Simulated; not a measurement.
# Lu2O6B2, r2SCAN: a self-consistent calculation at fixed positions

Program: an electronic-structure code (development build), plane waves with its own PAW datasets. The cell is a known structure type with other elements put in, at an estimated volume. It was generated, and needn't be a real material.

## Input

Lengths are in Å, energies in eV and positions fractional. Keys for the starting density, mixing and convergence are left out.

```yaml
crystal:
  lattice:
    - [2.485944, 4.305777, 0.0]
    - [-2.485944, 4.305777, 0.0]
    - [0.0, -2.870518, 5.157076]
  atoms:
    - { symbol: Lu, position: [0.0, 0.0, 0.0] }
    - { symbol: Lu, position: [0.5, 0.5, 0.5] }
    - { symbol: O, position: [0.95, 0.25, 0.75] }
    - { symbol: O, position: [0.55, 0.95, 0.75] }
    - { symbol: O, position: [0.25, 0.55, 0.75] }
    - { symbol: O, position: [0.05, 0.75, 0.25] }
    - { symbol: O, position: [0.45, 0.05, 0.25] }
    - { symbol: O, position: [0.75, 0.45, 0.25] }
    - { symbol: B, position: [0.25, 0.25, 0.75] }
    - { symbol: B, position: [0.75, 0.75, 0.25] }
kpoints:
  mp_grid: { grid: [4, 4, 4], shift: [0.0, 0.0, 0.5] }
magnetization:
  spin_polarized: false
scf:
  occupations: { method: fermi_dirac }
  lower_state_search: "off"
hamiltonian:
  pseudopotentials: { kind: paw }
  xc: r2scan
basis:
  ecutwfc: 500
```

## Result

- Free energy: -33227.9253 eV per cell, -3322.7925 eV per atom (its zero depends on the PAW datasets)
- Energy extrapolated to zero smearing: -33227.9253 eV per cell
- Valence electrons: 92
- k-points at the start of the run: 10
- Spin: not polarised

Electrons near each atom are the smooth valence density's integral over a sphere (radii in Å: Lu 1.40, O 0.95, B 1.15). The spheres may overlap, only waves up to 11 Å⁻¹ are summed, and the values aren't ionic charges.

| Atom | Electrons |
|---|---|
| Lu 1 | 23.22 |
| Lu 2 | 23.22 |
| O 3 | 5.87 |
| O 4 | 5.87 |
| O 5 | 5.87 |
| O 6 | 5.87 |
| O 7 | 5.87 |
| O 8 | 5.87 |
| B 9 | 4.02 |
| B 10 | 4.02 |

Long-wave Fourier components of the smooth valence density, as its integral over the cell times exp(-iG·r), in electrons:

| h k l | d, Å | Re | Im |
|---|---|---|---|
| 0 1 -1 | 3.762 | 31.6 | 0.00 |
| 1 0 -1 | 3.762 | 31.6 | 0.00 |
| 1 1 0 | 3.762 | 31.6 | 0.00 |
| 0 1 1 | 2.877 | 39.1 | 0.00 |
| 1 0 1 | 2.877 | 39.1 | 0.00 |
| 1 1 -2 | 2.877 | 39.1 | 0.00 |
| 0 0 2 | 2.579 | 5.17 | 0.00 |
| 1 2 -1 | 2.486 | 20.7 | 0.00 |
| 2 1 -1 | 2.486 | 20.7 | 0.00 |
| 1 -1 0 | 2.486 | 20.7 | 0.00 |
| 1 2 -2 | 2.239 | 17.7 | 0.00 |
| 2 1 -2 | 2.239 | -17.7 | 0.00 |
| 1 2 0 | 2.239 | -17.7 | 0.00 |
| 2 1 0 | 2.239 | 17.7 | 0.00 |

This state isn't known to be the ground state.
